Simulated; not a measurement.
# O2Pr2Te, PBE with spin-orbit coupling: a self-consistent calculation at fixed positions

Program: an electronic-structure code (development build), plane waves with its own PAW datasets. The cell is a known structure type with other elements put in, at an estimated volume. It was generated, and needn't be a real material.

## Input

Lengths are in Å, energies in eV and positions fractional. Keys for the starting density, mixing and convergence are left out.

```yaml
crystal:
  lattice:
    - [0.0, 4.033619, 0.0]
    - [4.033619, 0.0, 0.0]
    - [2.01681, 2.01681, -6.383394]
  atoms:
    - { symbol: O, position: [0.25, 0.75, 0.5] }
    - { symbol: O, position: [0.75, 0.25, 0.5] }
    - { symbol: Pr, position: [0.33996, 0.33996, 0.32008], spin: 2, spin_axis: [0.0, 1.0, 0.0] }
    - { symbol: Pr, position: [0.66004, 0.66004, 0.67992], spin: 2, spin_axis: [0.0, 1.0, 0.0] }
    - { symbol: Te, position: [0.0, 0.0, 0.0] }
kpoints:
  mp_grid: { grid: [5, 5, 3], shift: [0.0, 0.0, 0.5] }
magnetization:
  noncollinear: true
  spin_orbit: true
scf:
  occupations: { method: methfessel_paxton, width: 0.1406 }
hamiltonian:
  pseudopotentials: { kind: paw_fr }
  xc: pbe
basis:
  ecutwfc: 420
```

## Result

- Free energy: -22009.1201 eV per cell, -4401.8240 eV per atom (its zero depends on the PAW datasets)
- Energy extrapolated to zero smearing: -22009.1238 eV per cell
- Valence electrons: 54
- k-points at the start of the run: 38
- Spin: spinor wavefunctions
- Total spin moment of the cell: about (2.6, 2.6, 0.0) μB

Electrons near each atom are the smooth valence density's integral over a sphere (radii in Å: O 0.95, Pr 1.40, Te 1.40). The spheres may overlap, only waves up to 11 Å⁻¹ are summed, and the values aren't ionic charges. The spin moments are the program's own, under a smooth weight round each atom that overlaps its neighbours', so an atom can show some of a neighbour's spin and they needn't add up to the total.

| Atom | Electrons | Spin moment (x, y, z), μB |
|---|---|---|
| O 1 | 5.72 | 0.02, 0.02, 0.00 |
| O 2 | 5.72 | 0.02, 0.02, 0.00 |
| Pr 3 | 10.51 | 1.19, 1.20, 0.01 |
| Pr 4 | 10.51 | 1.19, 1.20, 0.01 |
| Te 5 | 14.20 | -0.02, -0.02, 0.00 |

Long-wave Fourier components of the smooth valence density, as its integral over the cell times exp(-iG·r), in electrons:

| h k l | d, Å | Re | Im |
|---|---|---|---|
| 0 0 1 | 6.383 | -6.24 | 0.00 |
| 0 1 0 | 3.846 | 3.37 | 0.00 |
| 1 0 0 | 3.846 | 3.37 | 0.00 |
| 0 1 1 | 3.846 | 3.37 | 0.00 |
| 1 0 1 | 3.846 | 3.37 | 0.00 |
| 0 0 2 | 3.192 | 11.5 | 0.00 |
| 0 1 -1 | 2.928 | 20.1 | 0.00 |
| 1 0 -1 | 2.928 | 20.1 | 0.00 |
| 0 1 2 | 2.928 | 20.1 | 0.00 |
| 1 0 2 | 2.928 | 20.1 | 0.00 |
| 1 1 1 | 2.852 | 10.7 | 0.00 |
| 1 -1 0 | 2.852 | 10.7 | 0.00 |
| 1 1 0 | 2.604 | 12.5 | 0.00 |
| 1 1 2 | 2.604 | 12.5 | 0.00 |

This state isn't known to be the ground state. An open f shell has many self-consistent states, and a run often ends in a higher one.
